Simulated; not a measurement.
# Na7F8, r2SCAN: a self-consistent calculation at fixed positions

Program: an electronic-structure code (development build), plane waves with its own PAW datasets. The cell is a crystal's, with a point defect. It was generated, and needn't be a real material.

## Input

Lengths are in Å, energies in eV and positions fractional. Keys for the starting density, mixing and convergence are left out.

```yaml
crystal:
  lattice:
    - [0.0, 4.64475259, 4.64475259]
    - [4.64475259, 0.0, 4.64475259]
    - [4.64475259, 4.64475259, 0.0]
  atoms:
    - { symbol: Na, position: [0.0, 0.0, 0.5] }
    - { symbol: Na, position: [0.0, 0.5, 0.0] }
    - { symbol: Na, position: [0.0, 0.5, 0.5] }
    - { symbol: Na, position: [0.5, 0.0, 0.0] }
    - { symbol: Na, position: [0.5, 0.0, 0.5] }
    - { symbol: Na, position: [0.5, 0.5, 0.0] }
    - { symbol: Na, position: [0.5, 0.5, 0.5] }
    - { symbol: F, position: [0.25, 0.25, 0.25] }
    - { symbol: F, position: [0.25967169, 0.25967169, 0.74032831], spin: 0.1667 }
    - { symbol: F, position: [0.25967169, 0.74032831, 0.25967169], spin: 0.1667 }
    - { symbol: F, position: [0.25967169, 0.74032831, 0.74032831], spin: 0.1667 }
    - { symbol: F, position: [0.74032831, 0.25967169, 0.25967169], spin: 0.1667 }
    - { symbol: F, position: [0.74032831, 0.25967169, 0.74032831], spin: 0.1667 }
    - { symbol: F, position: [0.74032831, 0.74032831, 0.25967169], spin: 0.1667 }
    - { symbol: F, position: [0.75, 0.75, 0.75] }
kpoints:
  mp_grid: { grid: [4, 4, 4], shift: [0.0, 0.0, 0.0] }
magnetization:
  spin_polarized: true
scf:
  occupations: { method: fermi_dirac, width: 0.0555 }
hamiltonian:
  pseudopotentials: { kind: paw }
  xc: r2scan
basis:
  ecutwfc: 500
```

## Result

- Free energy: -16915.4883 eV per cell, -1127.6992 eV per atom (its zero depends on the PAW datasets)
- Energy extrapolated to zero smearing: -16915.4299 eV per cell
- Valence electrons: 119
- k-points at the start of the run: 8
- Spin: collinear
- Total spin moment of the cell: about 1.0 μB

Electrons near each atom are the smooth valence density's integral over a sphere (radii in Å: Na 1.40, F 0.96). The spheres may overlap, only waves up to 11 Å⁻¹ are summed, and the values aren't ionic charges. The spin moments are the program's own, from other spheres that don't overlap.

| Atom | Electrons | Spin moment, μB |
|---|---|---|
| Na 1 | 8.41 | 0.00 |
| Na 2 | 8.41 | 0.00 |
| Na 3 | 8.41 | 0.00 |
| Na 4 | 8.41 | 0.00 |
| Na 5 | 8.41 | 0.00 |
| Na 6 | 8.41 | 0.00 |
| Na 7 | 8.59 | 0.00 |
| F 8 | 6.74 | 0.02 |
| F 9 | 6.68 | 0.16 |
| F 10 | 6.68 | 0.16 |
| F 11 | 6.68 | 0.16 |
| F 12 | 6.68 | 0.16 |
| F 13 | 6.68 | 0.16 |
| F 14 | 6.68 | 0.16 |
| F 15 | 6.74 | 0.02 |

Long-wave Fourier components of the smooth valence density, as its integral over the cell times exp(-iG·r), in electrons:

| h k l | d, Å | Re | Im |
|---|---|---|---|
| 0 0 1 | 5.363 | -10.3 | 0.00 |
| 0 1 0 | 5.363 | -10.3 | 0.00 |
| 1 0 0 | 5.363 | -10.3 | 0.00 |
| 1 1 1 | 5.363 | -10.3 | 0.00 |
| 0 1 1 | 4.645 | -7.58 | 0.00 |
| 1 0 1 | 4.645 | -7.58 | 0.00 |
| 1 1 0 | 4.645 | -7.58 | 0.00 |
| 1 2 1 | 3.284 | -6.64 | 0.00 |
| 2 1 1 | 3.284 | -6.64 | 0.00 |
| 0 1 -1 | 3.284 | -6.64 | 0.00 |
| 1 0 -1 | 3.284 | -6.64 | 0.00 |
| 1 1 2 | 3.284 | -6.64 | 0.00 |
| 1 -1 0 | 3.284 | -6.64 | 0.00 |
| 0 1 2 | 2.801 | -5.82 | 0.00 |

This state isn't known to be the ground state.
